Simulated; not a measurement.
# YI2, PBE: a self-consistent calculation at fixed positions

Program: an electronic-structure code (development build), plane waves with its own PAW datasets. The cell is a known structure type with other elements put in, then strained and with its atoms displaced. It was generated, and needn't be a real material.

## Input

Lengths are in Å, energies in eV and positions fractional. Keys for the starting density, mixing and convergence are left out.

```yaml
crystal:
  lattice:
    - [2.284041, 4.006958, -0.057166]
    - [-2.301383, 4.01697, 0.002926]
    - [-0.093357, -0.04865, 7.100401]
  atoms:
    - { symbol: "Y", position: [0.953569, 0.070151, 0.97453] }
    - { symbol: I, position: [0.335729, 0.360351, 0.269623] }
    - { symbol: I, position: [0.657139, 0.679613, 0.724095] }
kpoints:
  mp_grid: { grid: [5, 5, 3], shift: [0.0, 0.0, 0.0] }
magnetization:
  spin_polarized: false
scf:
  occupations: { method: fermi_dirac }
  lower_state_search: "off"
hamiltonian:
  pseudopotentials: { kind: paw }
  xc: pbe
basis:
  ecutwfc: 420
```

## Result

- Free energy: -18877.6524 eV per cell, -6292.5508 eV per atom (its zero depends on the PAW datasets)
- Energy extrapolated to zero smearing: -18877.5996 eV per cell
- Valence electrons: 45
- k-points at the start of the run: 38
- Spin: not polarised

Electrons near each atom are the smooth valence density's integral over a sphere (radii in Å: Y 1.40, I 1.40). The spheres may overlap, only waves up to 11 Å⁻¹ are summed, and the values aren't ionic charges.

| Atom | Electrons |
|---|---|
| Y 1 | 8.75 |
| I 2 | 15.07 |
| I 3 | 15.11 |

Long-wave Fourier components of the smooth valence density, as its integral over the cell times exp(-iG·r), in electrons:

| h k l | d, Å | Re | Im |
|---|---|---|---|
| 0 0 1 | 7.098 | 4.72 | 1.35 |
| 1 1 0 | 4.012 | -3.85 | 0.09 |
| 0 1 0 | 3.988 | -7.11 | -1.27 |
| 1 0 0 | 3.972 | -6.69 | 1.66 |
| 0 0 2 | 3.549 | -16.3 | 1.12 |
| 1 1 -1 | 3.513 | -13.2 | 0.47 |
| 1 0 -1 | 3.511 | 26.9 | 0.85 |
| 0 1 1 | 3.501 | -11.4 | 0.10 |
| 1 1 1 | 3.472 | 27.6 | -1.72 |
| 0 1 -1 | 3.453 | 25.2 | -6.39 |
| 1 0 1 | 3.424 | -11.8 | 1.92 |
| 1 0 -2 | 2.686 | 9.62 | -0.25 |
| 1 1 -2 | 2.676 | 16.0 | -3.76 |
| 0 1 2 | 2.673 | 18.1 | -1.74 |

This state isn't known to be the ground state.
